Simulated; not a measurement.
# CeIr2B2, r2SCAN with spin-orbit coupling: a self-consistent calculation at fixed positions

Program: an electronic-structure code (development build), plane waves with its own PAW datasets. The cell is a known structure type with other elements put in, then strained and with its atoms displaced. It was generated, and needn't be a real material.

## Input

Lengths are in Å, energies in eV and positions fractional. Keys for the starting density, mixing and convergence are left out.

```yaml
crystal:
  lattice:
    - [0.033227, 4.016792, -0.002066]
    - [3.97317, 0.033227, 0.02604]
    - [1.97081, 2.027579, -4.662507]
  atoms:
    - { symbol: Ce, position: [0.995127, 0.997943, 0.009312], spin: 1, spin_axis: [0.00827, 0.99997, -0.00051] }
    - { symbol: Ir, position: [0.744616, 0.272562, 0.496233], spin: 1, spin_axis: [0.00827, 0.99997, -0.00051] }
    - { symbol: Ir, position: [0.246575, 0.736781, 0.498726], spin: 1, spin_axis: [0.00827, 0.99997, -0.00051] }
    - { symbol: B, position: [0.346273, 0.359734, 0.251056] }
    - { symbol: B, position: [0.627668, 0.619146, 0.744028] }
kpoints:
  mp_grid: { grid: [5, 5, 4], shift: [0.5, 0.0, 0.0] }
magnetization:
  noncollinear: true
  spin_orbit: true
scf:
  occupations: { method: fermi_dirac }
hamiltonian:
  pseudopotentials: { kind: paw_fr }
  xc: r2scan
basis:
  ecutwfc: 500
```

## Result

- Free energy: -30738.9473 eV per cell, -6147.7895 eV per atom (its zero depends on the PAW datasets)
- Energy extrapolated to zero smearing: -30738.8879 eV per cell
- Valence electrons: 52
- k-points at the start of the run: 100
- Spin: spinor wavefunctions
- Total spin moment of the cell: about (0.0, 0.7, 0.0) μB

Electrons near each atom are the smooth valence density's integral over a sphere (radii in Å: Ce 1.40, Ir 1.40, B 1.15). The spheres may overlap, only waves up to 11 Å⁻¹ are summed, and the values aren't ionic charges. The spin moments are the program's own, under a smooth weight round each atom that overlaps its neighbours', so an atom can show some of a neighbour's spin and they needn't add up to the total.

| Atom | Electrons | Spin moment (x, y, z), μB |
|---|---|---|
| Ce 1 | 9.35 | 0.01, 0.57, 0.00 |
| Ir 2 | 16.21 | 0.00, -0.01, 0.00 |
| Ir 3 | 16.19 | 0.00, -0.01, 0.00 |
| B 4 | 2.71 | 0.00, 0.01, 0.00 |
| B 5 | 2.71 | 0.00, 0.01, 0.00 |

Long-wave Fourier components of the smooth valence density, as its integral over the cell times exp(-iG·r), in electrons:

| h k l | d, Å | Re | Im |
|---|---|---|---|
| 0 0 1 | 4.674 | -19.3 | -0.90 |
| 1 0 1 | 3.692 | 3.80 | -0.43 |
| 1 0 0 | 3.689 | 3.77 | 0.00 |
| 0 1 0 | 3.674 | 1.05 | 0.00 |
| 0 1 1 | 3.638 | 6.03 | -0.52 |
| 1 1 1 | 2.848 | -12.3 | 0.10 |
| 1 -1 0 | 2.801 | -12.0 | -0.96 |
| 0 1 -1 | 2.468 | 6.18 | 0.18 |
| 1 0 2 | 2.463 | 3.77 | -0.15 |
| 1 0 -1 | 2.461 | 4.30 | 0.35 |
| 1 1 0 | 2.442 | 18.2 | 0.05 |
| 0 1 2 | 2.436 | 2.57 | -0.19 |
| 1 1 2 | 2.423 | 18.4 | 0.26 |
| 1 -1 1 | 2.414 | 18.1 | 1.00 |

This state isn't known to be the ground state. An open f shell has many self-consistent states, and a run often ends in a higher one.
